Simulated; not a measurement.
# Sn4Pd4Sm4, a composed functional: a self-consistent calculation at fixed positions

Program: an electronic-structure code (development build), plane waves with its own PAW datasets. The cell matches entry 1522796 of the Crystallography Open Database, at 0.989 times its volume per atom.

## Input

Lengths are in Å, energies in eV and positions fractional. Keys for the starting density, mixing and convergence are left out.

```yaml
crystal:
  lattice:
    - [7.296695, 0.0, 0.0]
    - [0.0, 4.618086, 0.0]
    - [0.0, 0.0, 7.914299]
  atoms:
    - { symbol: Sn, position: [0.301, 0.25, 0.41] }
    - { symbol: Sn, position: [0.199, 0.75, 0.91] }
    - { symbol: Sn, position: [0.801, 0.25, 0.09] }
    - { symbol: Sn, position: [0.699, 0.75, 0.59] }
    - { symbol: Pd, position: [0.199, 0.25, 0.09] }
    - { symbol: Pd, position: [0.301, 0.75, 0.59] }
    - { symbol: Pd, position: [0.699, 0.25, 0.41] }
    - { symbol: Pd, position: [0.801, 0.75, 0.91] }
    - { symbol: Sm, position: [0.0, 0.25, 0.7] }
    - { symbol: Sm, position: [0.5, 0.75, 0.2] }
    - { symbol: Sm, position: [0.5, 0.25, 0.8] }
    - { symbol: Sm, position: [0.0, 0.75, 0.3] }
kpoints:
  mp_grid: { grid: [3, 4, 3], shift: [0.5, 0.0, 0.5] }
magnetization:
  spin_polarized: false
scf:
  occupations: { method: gaussian, width: 0.0702 }
  lower_state_search: "off"
hamiltonian:
  pseudopotentials: { kind: paw }
  xc: { exchange: { slater: 0.5, b88: 0.5 }, correlation: pbe }
basis:
  ecutwfc: 420
```

## Result

- Free energy: -83792.0907 eV per cell, -6982.6742 eV per atom (its zero depends on the PAW datasets)
- Energy extrapolated to zero smearing: -83791.8084 eV per cell
- Valence electrons: 192
- k-points at the start of the run: 12
- Spin: not polarised

Electrons near each atom are the smooth valence density's integral over a sphere (radii in Å: Sn 1.40, Pd 1.40, Sm 1.40). The spheres may overlap, only waves up to 11 Å⁻¹ are summed, and the values aren't ionic charges.

| Atom | Electrons |
|---|---|
| Sn 1 | 12.44 |
| Sn 2 | 12.44 |
| Sn 3 | 12.44 |
| Sn 4 | 12.44 |
| Pd 5 | 17.36 |
| Pd 6 | 17.36 |
| Pd 7 | 17.36 |
| Pd 8 | 17.36 |
| Sm 9 | 13.69 |
| Sm 10 | 13.69 |
| Sm 11 | 13.69 |
| Sm 12 | 13.69 |

Long-wave Fourier components of the smooth valence density, as its integral over the cell times exp(-iG·r), in electrons:

| h k l | d, Å | Re | Im |
|---|---|---|---|
| 1 0 1 | 5.365 | 13.1 | 0.00 |
| 1 0 -1 | 5.365 | 13.1 | 0.00 |
| 0 1 1 | 3.989 | -10.1 | 0.00 |
| 0 1 -1 | 3.989 | 10.1 | 0.00 |
| 0 0 2 | 3.957 | 5.60 | 0.00 |
| 2 0 0 | 3.648 | -32.3 | 0.00 |
| 1 1 1 | 3.500 | -12.1 | 0.00 |
| 1 1 -1 | 3.500 | -12.1 | 0.00 |
| 1 -1 1 | 3.500 | 12.1 | 0.00 |
| 1 -1 -1 | 3.500 | 12.1 | 0.00 |
| 1 0 2 | 3.478 | -12.9 | 0.00 |
| 1 0 -2 | 3.478 | 12.9 | 0.00 |
| 2 0 1 | 3.313 | -4.65 | 0.00 |
| 2 0 -1 | 3.313 | 4.65 | 0.00 |

This state isn't known to be the ground state.
